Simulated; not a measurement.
# KSc3C4, BLYP: a self-consistent calculation at fixed positions

Program: an electronic-structure code (development build), plane waves with its own PAW datasets. The cell is a known structure type with other elements put in, at an estimated volume. It was generated, and needn't be a real material.

## Input

Lengths are in Å, energies in eV and positions fractional. Keys for the starting density, mixing and convergence are left out.

```yaml
crystal:
  lattice:
    - [0.0, 4.79621, 0.0]
    - [3.687514, 0.0, 0.0]
    - [1.843757, 2.398105, -6.619936]
  atoms:
    - { symbol: K, position: [0.0, 0.5, 0.0] }
    - { symbol: Sc, position: [0.5, 0.0, 0.0] }
    - { symbol: Sc, position: [0.81111, 0.81111, 0.37778] }
    - { symbol: Sc, position: [0.18889, 0.18889, 0.62222] }
    - { symbol: C, position: [0.4598, 0.6252, 0.7496] }
    - { symbol: C, position: [0.7906, 0.6252, 0.7496] }
    - { symbol: C, position: [0.5402, 0.3748, 0.2504] }
    - { symbol: C, position: [0.2094, 0.3748, 0.2504] }
kpoints:
  mp_grid: { grid: [4, 5, 3], shift: [0.0, 0.5, 0.5] }
magnetization:
  spin_polarized: false
scf:
  occupations: { method: fermi_dirac, width: 0.0101 }
  lower_state_search: "off"
hamiltonian:
  pseudopotentials: { kind: paw }
  xc: blyp
basis:
  ecutwfc: 420
```

## Result

- Free energy: -8971.8576 eV per cell, -1121.4822 eV per atom (its zero depends on the PAW datasets)
- Energy extrapolated to zero smearing: -8971.8571 eV per cell
- Valence electrons: 58
- k-points at the start of the run: 31
- Spin: not polarised

Electrons near each atom are the smooth valence density's integral over a sphere (radii in Å: K 1.40, Sc 1.40, C 1.06). The spheres may overlap, only waves up to 11 Å⁻¹ are summed, and the values aren't ionic charges.

| Atom | Electrons |
|---|---|
| K 1 | 8.47 |
| Sc 2 | 9.56 |
| Sc 3 | 9.46 |
| Sc 4 | 9.46 |
| C 5 | 3.77 |
| C 6 | 3.77 |
| C 7 | 3.77 |
| C 8 | 3.77 |

Long-wave Fourier components of the smooth valence density, as its integral over the cell times exp(-iG·r), in electrons:

| h k l | d, Å | Re | Im |
|---|---|---|---|
| 0 0 1 | 6.620 | 3.60 | 0.00 |
| 1 0 0 | 4.509 | 0.08 | 0.00 |
| 1 0 1 | 4.509 | 0.09 | 0.00 |
| 0 1 0 | 3.552 | -1.23 | 0.00 |
| 0 1 1 | 3.552 | -1.23 | 0.00 |
| 0 0 2 | 3.310 | 2.05 | 0.00 |
| 1 0 2 | 3.248 | -10.0 | 0.00 |
| 1 0 -1 | 3.248 | -10.0 | 0.00 |
| 1 1 1 | 2.923 | 5.67 | 0.00 |
| 1 -1 0 | 2.923 | 5.69 | 0.00 |
| 0 1 2 | 2.830 | -3.45 | 0.00 |
| 0 1 -1 | 2.830 | -3.44 | 0.00 |
| 1 1 0 | 2.674 | -18.6 | 0.00 |
| 1 1 2 | 2.674 | -18.6 | 0.00 |

This state isn't known to be the ground state.
